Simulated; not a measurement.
# Ba2YCl6Pb, PBEsol: a self-consistent calculation at fixed positions

Program: an electronic-structure code (development build), plane waves with its own PAW datasets. The cell is a known structure type with other elements put in, at an estimated volume, with no exact symmetry. It was generated, and needn't be a real material.

## Input

Lengths are in Å, energies in eV and positions fractional. Keys for the starting density, mixing and convergence are left out.

```yaml
crystal:
  lattice:
    - [-0.00552621, 4.87356034, 4.89160773]
    - [4.89168206, -0.01307717, 4.89915869]
    - [4.87703801, 4.86646527, 0.00156787]
  atoms:
    - { symbol: Ba, position: [0.229836, 0.25491, 0.256097] }
    - { symbol: Ba, position: [0.760039, 0.750883, 0.765768] }
    - { symbol: "Y", position: [0.50064, 0.519859, 0.468187] }
    - { symbol: Cl, position: [0.757636, 0.263942, 0.245575] }
    - { symbol: Cl, position: [0.246968, 0.743149, 0.246889] }
    - { symbol: Cl, position: [0.24896, 0.740018, 0.765832] }
    - { symbol: Cl, position: [0.758278, 0.240001, 0.744352] }
    - { symbol: Cl, position: [0.275001, 0.252297, 0.731599] }
    - { symbol: Cl, position: [0.752491, 0.775729, 0.236328] }
    - { symbol: Pb, position: [0.014377, 0.026499, 0.959882] }
kpoints:
  mp_grid: { grid: [3, 3, 3], shift: [0.0, 0.5, 0.0] }
magnetization:
  spin_polarized: false
scf:
  occupations: { method: gaussian, width: 0.0229 }
  lower_state_search: "off"
hamiltonian:
  pseudopotentials: { kind: paw }
  xc: pbesol
basis:
  ecutwfc: 420
```

## Result

- Free energy: -33649.6629 eV per cell, -3364.9663 eV per atom (its zero depends on the PAW datasets)
- Energy extrapolated to zero smearing: -33649.6617 eV per cell
- Valence electrons: 87
- k-points at the start of the run: 14
- Spin: not polarised

Electrons near each atom are the smooth valence density's integral over a sphere (radii in Å: Ba 1.40, Y 1.40, Cl 1.28, Pb 1.40). The spheres may overlap, only waves up to 11 Å⁻¹ are summed, and the values aren't ionic charges.

| Atom | Electrons |
|---|---|
| Ba 1 | 7.38 |
| Ba 2 | 7.38 |
| Y 3 | 9.58 |
| Cl 4 | 6.40 |
| Cl 5 | 6.41 |
| Cl 6 | 6.39 |
| Cl 7 | 6.41 |
| Cl 8 | 6.42 |
| Cl 9 | 6.36 |
| Pb 10 | 12.54 |

Long-wave Fourier components of the smooth valence density, as its integral over the cell times exp(-iG·r), in electrons:

| h k l | d, Å | Re | Im |
|---|---|---|---|
| 0 1 0 | 5.655 | 2.52 | -0.85 |
| 1 0 0 | 5.644 | 3.91 | -0.89 |
| 1 1 1 | 5.635 | 1.08 | -0.58 |
| 0 0 1 | 5.633 | 3.42 | 0.99 |
| 1 1 0 | 4.895 | 16.6 | -1.99 |
| 0 1 1 | 4.887 | 16.9 | 4.16 |
| 1 0 1 | 4.877 | 16.7 | 3.17 |
| 1 2 1 | 3.462 | 15.0 | 0.58 |
| 1 -1 0 | 3.459 | 14.8 | 2.51 |
| 0 1 -1 | 3.457 | 14.0 | -3.47 |
| 1 0 -1 | 3.455 | 14.4 | -2.19 |
| 2 1 1 | 3.453 | 14.8 | -0.41 |
| 1 1 2 | 3.445 | 14.3 | 3.02 |
| 1 2 0 | 2.954 | -0.67 | -1.55 |

This state isn't known to be the ground state.
